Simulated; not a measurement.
# Te11Ga12, a composed functional: a self-consistent calculation at fixed positions

Program: an electronic-structure code (development build), plane waves with its own PAW datasets. The cell is a crystal's, with a point defect. It was generated, and needn't be a real material.

## Input

Lengths are in Å, energies in eV and positions fractional. Keys for the starting density, mixing and convergence are left out.

```yaml
crystal:
  lattice:
    - [-0.191179, 8.004151, 0.014991]
    - [8.516503, -2.205065, 0.272383]
    - [-2.859391, 0.042528, -9.933477]
  atoms:
    - { symbol: Te, position: [0.245918, 0.926046, 0.16316] }
    - { symbol: Te, position: [0.741523, 0.917286, 0.168729] }
    - { symbol: Te, position: [0.765055, 0.077019, 0.829389] }
    - { symbol: Te, position: [0.073464, 0.309946, 0.547832] }
    - { symbol: Te, position: [0.591932, 0.327618, 0.552245] }
    - { symbol: Te, position: [0.432675, 0.673597, 0.446774] }
    - { symbol: Te, position: [0.927619, 0.68351, 0.443057] }
    - { symbol: Ga, position: [0.37327, 0.493871, 0.207514] }
    - { symbol: Ga, position: [0.876172, 0.51972, 0.19361] }
    - { symbol: Ga, position: [0.109004, 0.481759, 0.800485] }
    - { symbol: Ga, position: [0.61035, 0.468045, 0.797464] }
    - { symbol: Ga, position: [0.220449, 0.858335, 0.407925] }
    - { symbol: Ga, position: [0.716096, 0.868195, 0.415674] }
    - { symbol: Ga, position: [0.279853, 0.133966, 0.584821] }
    - { symbol: Ga, position: [0.775701, 0.123717, 0.590665] }
    - { symbol: Te, position: [0.087156, 0.315213, 0.184015] }
    - { symbol: Te, position: [0.588524, 0.28844, 0.178926] }
    - { symbol: Te, position: [0.435382, 0.677129, 0.82232] }
    - { symbol: Te, position: [0.927002, 0.67644, 0.822588] }
    - { symbol: Ga, position: [0.428804, 0.741738, 0.08276] }
    - { symbol: Ga, position: [0.92948, 0.724633, 0.072147] }
    - { symbol: Ga, position: [0.085225, 0.263835, 0.907949] }
    - { symbol: Ga, position: [0.5812, 0.269914, 0.903392] }
kpoints:
  mp_grid: { grid: [3, 3, 2], shift: [0.0, 0.5, 0.5] }
magnetization:
  spin_polarized: false
scf:
  occupations: { method: fermi_dirac }
  lower_state_search: "off"
hamiltonian:
  pseudopotentials: { kind: paw }
  xc: { exchange: r2scan, correlation: pbesol }
basis:
  ecutwfc: 500
```

## Result

- Free energy: -122598.1783 eV per cell, -5330.3556 eV per atom (its zero depends on the PAW datasets)
- Energy extrapolated to zero smearing: -122598.1702 eV per cell
- Valence electrons: 332
- k-points at the start of the run: 9
- Spin: not polarised

Electrons near each atom are the smooth valence density's integral over a sphere (radii in Å: Te 1.40, Ga 1.40). The spheres may overlap, only waves up to 11 Å⁻¹ are summed, and the values aren't ionic charges.

| Atom | Electrons |
|---|---|
| Te 1 | 14.26 |
| Te 2 | 14.26 |
| Te 3 | 14.26 |
| Te 4 | 14.23 |
| Te 5 | 14.24 |
| Te 6 | 14.25 |
| Te 7 | 14.26 |
| Ga 8 | 12.22 |
| Ga 9 | 12.14 |
| Ga 10 | 12.20 |
| Ga 11 | 12.32 |
| Ga 12 | 12.03 |
| Ga 13 | 12.13 |
| Ga 14 | 11.90 |
| Ga 15 | 12.12 |
| Te 16 | 14.25 |
| Te 17 | 14.16 |
| Te 18 | 14.27 |
| Te 19 | 14.31 |
| Ga 20 | 12.19 |
| Ga 21 | 12.22 |
| Ga 22 | 11.89 |
| Ga 23 | 12.01 |

Long-wave Fourier components of the smooth valence density, as the integral over the cell of the density times exp(-iG·r), in electrons:

| h k l | d, Å | Re | Im |
|---|---|---|---|
| 0 0 1 | 9.835 | 6.61 | -11.8 |
| 0 1 0 | 8.055 | -29.3 | 3.41 |
| 1 0 0 | 7.677 | 0.80 | 16.7 |
| 0 1 -1 | 7.457 | -48.1 | 17.0 |
| 1 -1 0 | 6.565 | -6.00 | 11.7 |
| 1 0 -1 | 6.298 | 15.8 | 4.31 |
| 1 -1 1 | 5.990 | -15.3 | -0.61 |
| 1 0 1 | 5.832 | -12.8 | 6.30 |
| 0 1 1 | 5.462 | 19.0 | -8.29 |
| 1 -1 -1 | 5.050 | 4.41 | 5.24 |
| 0 1 -2 | 4.925 | 61.9 | 18.9 |
| 0 0 2 | 4.917 | -6.95 | -7.34 |
| 1 1 0 | 4.905 | 4.08 | 11.7 |
| 1 1 -1 | 4.878 | 7.06 | -4.20 |

This state isn't known to be the ground state.
